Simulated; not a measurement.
# Zr2Au, PBE: a self-consistent calculation at fixed positions

Program: an electronic-structure code (development build), plane waves with its own PAW datasets. The cell is strained, with displaced atoms. It was generated, and needn't be a real material.

## Input

Lengths are in Å, energies in eV and positions fractional. Keys for the starting density, mixing and convergence are left out.

```yaml
crystal:
  lattice:
    - [0.051463, 3.320382, -0.037426]
    - [3.236669, 0.051463, -0.04504]
    - [1.723217, 1.751693, -5.723177]
  atoms:
    - { symbol: Zr, position: [0.325213, 0.362253, 0.315192] }
    - { symbol: Zr, position: [0.664139, 0.651154, 0.695734] }
    - { symbol: Au, position: [0.98614, 0.02244, 0.01691] }
kpoints:
  mp_grid: { grid: [6, 6, 3], shift: [0.5, 0.0, 0.5] }
magnetization:
  spin_polarized: false
scf:
  occupations: { method: fermi_dirac }
  lower_state_search: "off"
hamiltonian:
  pseudopotentials: { kind: paw }
  xc: pbe
basis:
  ecutwfc: 420
```

## Result

- Free energy: -21518.1174 eV per cell, -7172.7058 eV per atom (its zero depends on the PAW datasets)
- Energy extrapolated to zero smearing: -21518.0829 eV per cell
- Valence electrons: 43
- k-points at the start of the run: 54
- Spin: not polarised

Electrons near each atom are the smooth valence density's integral over a sphere (radii in Å: Zr 1.40, Au 1.40). The spheres may overlap, only waves up to 11 Å⁻¹ are summed, and the values aren't ionic charges.

| Atom | Electrons |
|---|---|
| Zr 1 | 10.07 |
| Zr 2 | 10.03 |
| Au 3 | 18.05 |

Long-wave Fourier components of the smooth valence density, as its integral over the cell times exp(-iG·r), in electrons:

| h k l | d, Å | Re | Im |
|---|---|---|---|
| 0 0 1 | 5.679 | 9.23 | -1.50 |
| 1 0 1 | 3.205 | 4.30 | -0.22 |
| 1 0 0 | 3.167 | 6.15 | 0.86 |
| 0 1 1 | 3.134 | 5.54 | -2.50 |
| 0 1 0 | 3.089 | 4.42 | -1.39 |
| 0 0 2 | 2.840 | 2.90 | -1.81 |
| 1 0 2 | 2.523 | 18.6 | -1.53 |
| 0 1 2 | 2.493 | 18.0 | -4.34 |
| 1 0 -1 | 2.469 | 18.3 | 2.43 |
| 0 1 -1 | 2.427 | 17.7 | -0.40 |
| 1 1 1 | 2.353 | 17.2 | -1.79 |
| 1 -1 0 | 2.281 | 16.2 | 2.54 |
| 1 1 2 | 2.202 | 5.34 | -1.95 |
| 1 1 0 | 2.147 | 5.08 | -0.40 |

This state isn't known to be the ground state.
